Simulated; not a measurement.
# I6Rb2Pt, PBE: a self-consistent calculation at fixed positions

Program: an electronic-structure code (development build), plane waves with its own PAW datasets. The cell is a known structure type with other elements put in, at an estimated volume. It was generated, and needn't be a real material.

## Input

Lengths are in Å, energies in eV and positions fractional. Keys for the starting density, mixing and convergence are left out.

```yaml
crystal:
  lattice:
    - [0.0, 5.647481, 5.647481]
    - [5.647481, 0.0, 5.647481]
    - [5.647481, 5.647481, 0.0]
  atoms:
    - { symbol: I, position: [0.7647, 0.2353, 0.2353] }
    - { symbol: I, position: [0.2353, 0.7647, 0.2353] }
    - { symbol: I, position: [0.2353, 0.7647, 0.7647] }
    - { symbol: I, position: [0.7647, 0.2353, 0.7647] }
    - { symbol: I, position: [0.2353, 0.2353, 0.7647] }
    - { symbol: I, position: [0.7647, 0.7647, 0.2353] }
    - { symbol: Rb, position: [0.25, 0.25, 0.25] }
    - { symbol: Rb, position: [0.75, 0.75, 0.75] }
    - { symbol: Pt, position: [0.0, 0.0, 0.0] }
kpoints:
  mp_grid: { grid: [3, 3, 3], shift: [0.0, 0.0, 0.0] }
magnetization:
  spin_polarized: false
scf:
  occupations: { method: cold, width: 0.0124 }
  lower_state_search: "off"
hamiltonian:
  pseudopotentials: { kind: paw }
  xc: pbe
basis:
  ecutwfc: 420
```

## Result

- Free energy: -64142.1225 eV per cell, -7126.9025 eV per atom (its zero depends on the PAW datasets)
- Energy extrapolated to zero smearing: -64142.1225 eV per cell
- Valence electrons: 138
- k-points at the start of the run: 4
- Spin: not polarised

Electrons near each atom are the smooth valence density's integral over a sphere (radii in Å: I 1.40, Rb 1.40, Pt 1.40). The spheres may overlap, only waves up to 11 Å⁻¹ are summed, and the values aren't ionic charges.

| Atom | Electrons |
|---|---|
| I 1 | 15.12 |
| I 2 | 15.12 |
| I 3 | 15.12 |
| I 4 | 15.12 |
| I 5 | 15.12 |
| I 6 | 15.12 |
| Rb 7 | 7.44 |
| Rb 8 | 7.44 |
| Pt 9 | 17.02 |

Long-wave Fourier components of the smooth valence density, as its integral over the cell times exp(-iG·r), in electrons:

| h k l | d, Å | Re | Im |
|---|---|---|---|
| 0 0 1 | 6.521 | 24.3 | 0.00 |
| 0 1 0 | 6.521 | 24.3 | 0.00 |
| 1 0 0 | 6.521 | 24.3 | 0.00 |
| 1 1 1 | 6.521 | 24.3 | 0.00 |
| 0 1 1 | 5.647 | 30.8 | 0.00 |
| 1 0 1 | 5.647 | 30.8 | 0.00 |
| 1 1 0 | 5.647 | 30.8 | 0.00 |
| 0 1 -1 | 3.993 | 0.13 | 0.00 |
| 1 0 -1 | 3.993 | 0.13 | 0.00 |
| 1 1 2 | 3.993 | 0.13 | 0.00 |
| 1 2 1 | 3.993 | 0.13 | 0.00 |
| 1 -1 0 | 3.993 | 0.13 | 0.00 |
| 2 1 1 | 3.993 | 0.13 | 0.00 |
| 1 1 -1 | 3.406 | 10.0 | 0.00 |

This state isn't known to be the ground state.
